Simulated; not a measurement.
# Sn2Ni4Cu2, PBE with spin-orbit coupling: a self-consistent calculation at fixed positions

Program: an electronic-structure code (development build), plane waves with its own PAW datasets. The cell is strained, with displaced atoms. It was generated, and needn't be a real material.

## Input

Lengths are in Å, energies in eV and positions fractional. Keys for the starting density, mixing and convergence are left out.

```yaml
crystal:
  lattice:
    - [-3.085317, 6.115207, 3.063041]
    - [3.078228, -0.006515, 3.068981]
    - [3.079431, 3.058519, -0.007718]
  atoms:
    - { symbol: Sn, position: [0.29817, 0.73343, 0.482266] }
    - { symbol: Sn, position: [0.772311, 0.229598, 0.453662] }
    - { symbol: Ni, position: [0.079938, 0.326137, 0.33858] }
    - { symbol: Ni, position: [0.661528, 0.853384, 0.206262] }
    - { symbol: Ni, position: [0.375324, 0.18814, 0.686752] }
    - { symbol: Ni, position: [0.894541, 0.600396, 0.702083] }
    - { symbol: Cu, position: [0.986442, 0.024167, 0.997473] }
    - { symbol: Cu, position: [0.484354, 0.464975, 0.950014] }
kpoints:
  mp_grid: { grid: [3, 5, 5], shift: [0.5, 0.5, 0.0] }
magnetization:
  noncollinear: true
  spin_orbit: true
scf:
  occupations: { method: fermi_dirac }
hamiltonian:
  pseudopotentials: { kind: paw_fr }
  xc: pbe
basis:
  ecutwfc: 420
```

## Result

- Free energy: -48662.7377 eV per cell, -6082.8422 eV per atom (its zero depends on the PAW datasets)
- Energy extrapolated to zero smearing: -48662.6601 eV per cell
- Valence electrons: 138
- k-points at the start of the run: 38
- Spin: spinor wavefunctions, with every site's spin moment under 0.01 μB

Electrons near each atom are the smooth valence density's integral over a sphere (radii in Å: Sn 1.40, Ni 1.38, Cu 1.40). The spheres may overlap, only waves up to 11 Å⁻¹ are summed, and the values aren't ionic charges.

| Atom | Electrons |
|---|---|
| Sn 1 | 12.48 |
| Sn 2 | 12.62 |
| Ni 3 | 17.77 |
| Ni 4 | 17.65 |
| Ni 5 | 17.81 |
| Ni 6 | 17.64 |
| Cu 7 | 18.75 |
| Cu 8 | 18.53 |

Long-wave Fourier components of the smooth valence density, as the integral over the cell of the density times exp(-iG·r), in electrons:

| h k l | d, Å | Re | Im |
|---|---|---|---|
| 1 0 0 | 7.088 | 5.36 | 4.93 |
| 0 1 1 | 3.708 | 12.2 | -7.02 |
| 0 1 0 | 3.706 | -3.83 | -12.2 |
| 1 0 1 | 3.697 | 3.12 | 1.72 |
| 0 0 1 | 3.551 | -1.55 | 2.34 |
| 1 -1 0 | 3.549 | 20.4 | 8.64 |
| 2 0 0 | 3.544 | 19.1 | 16.9 |
| 1 1 1 | 3.539 | 11.6 | 7.24 |
| 1 -1 -1 | 3.081 | -6.30 | -2.78 |
| 1 1 0 | 3.071 | -6.53 | 0.43 |
| 2 0 1 | 3.060 | -10.9 | 2.39 |
| 1 0 -1 | 2.825 | -13.6 | 13.5 |
| 2 -1 0 | 2.819 | -12.4 | 5.30 |
| 2 1 1 | 2.808 | 5.54 | -4.32 |

This state isn't known to be the ground state.
